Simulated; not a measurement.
# O6Cr2, PBEsol: a self-consistent calculation at fixed positions

Program: an electronic-structure code (development build), plane waves with its own PAW datasets. The cell is strained, with displaced atoms. It was generated, and needn't be a real material.

## Input

Lengths are in Å, energies in eV and positions fractional. Keys for the starting density, mixing and convergence are left out.

```yaml
crystal:
  lattice:
    - [2.38987054, 4.26224461, -0.02469311]
    - [2.39881433, -4.26725008, 0.02346418]
    - [0.00147374, 0.03232059, -5.76290815]
  atoms:
    - { symbol: O, position: [0.15213057, 0.47261763, 0.75540679] }
    - { symbol: O, position: [0.45927782, 0.13529008, 0.25031911] }
    - { symbol: Cr, position: [0.91050215, 0.1041858, 0.75057697] }
    - { symbol: Cr, position: [0.1054164, 0.9013777, 0.25734958] }
    - { symbol: O, position: [0.87780314, 0.88081954, 0.0024719] }
    - { symbol: O, position: [0.87983686, 0.87736293, 0.50440989] }
    - { symbol: O, position: [0.67042385, 0.22142681, 0.75471661] }
    - { symbol: O, position: [0.20510268, 0.65174141, 0.25491679] }
kpoints:
  mp_grid: { grid: [4, 4, 3], shift: [0.0, 0.0, 0.0] }
magnetization:
  spin_polarized: false
scf:
  occupations: { method: fermi_dirac }
  lower_state_search: "off"
hamiltonian:
  pseudopotentials: { kind: paw }
  xc: pbesol
basis:
  ecutwfc: 420
```

## Result

- Free energy: -10057.8885 eV per cell, -1257.2361 eV per atom (its zero depends on the PAW datasets)
- Energy extrapolated to zero smearing: -10057.8874 eV per cell
- Valence electrons: 64
- k-points at the start of the run: 26
- Spin: not polarised

Electrons near each atom are the smooth valence density's integral over a sphere (radii in Å: O 0.95, Cr 1.40). The spheres may overlap, only waves up to 11 Å⁻¹ are summed, and the values aren't ionic charges.

| Atom | Electrons |
|---|---|
| O 1 | 5.68 |
| O 2 | 5.79 |
| Cr 3 | 16.75 |
| Cr 4 | 17.05 |
| O 5 | 5.66 |
| O 6 | 5.72 |
| O 7 | 5.69 |
| O 8 | 5.73 |

Long-wave Fourier components of the smooth valence density, as its integral over the cell times exp(-iG·r), in electrons:

| h k l | d, Å | Re | Im |
|---|---|---|---|
| 0 0 1 | 5.763 | -0.32 | 0.10 |
| 1 -1 0 | 4.264 | 2.97 | -0.07 |
| 0 1 0 | 4.179 | 21.1 | 1.23 |
| 1 0 0 | 4.172 | 22.1 | 0.33 |
| 1 -1 1 | 3.447 | -24.4 | 1.45 |
| 1 -1 -1 | 3.410 | 24.0 | -0.04 |
| 0 1 -1 | 3.391 | -17.7 | 3.72 |
| 1 0 1 | 3.389 | -17.7 | 4.79 |
| 0 1 1 | 3.375 | 17.0 | -4.98 |
| 1 0 -1 | 3.370 | 16.9 | -3.83 |
| 0 0 2 | 2.881 | -26.2 | 1.35 |
| 1 -2 0 | 2.447 | 6.30 | -13.6 |
| 2 -1 0 | 2.442 | 6.22 | 13.6 |
| 1 -1 2 | 2.400 | 13.2 | -0.56 |

This state isn't known to be the ground state.
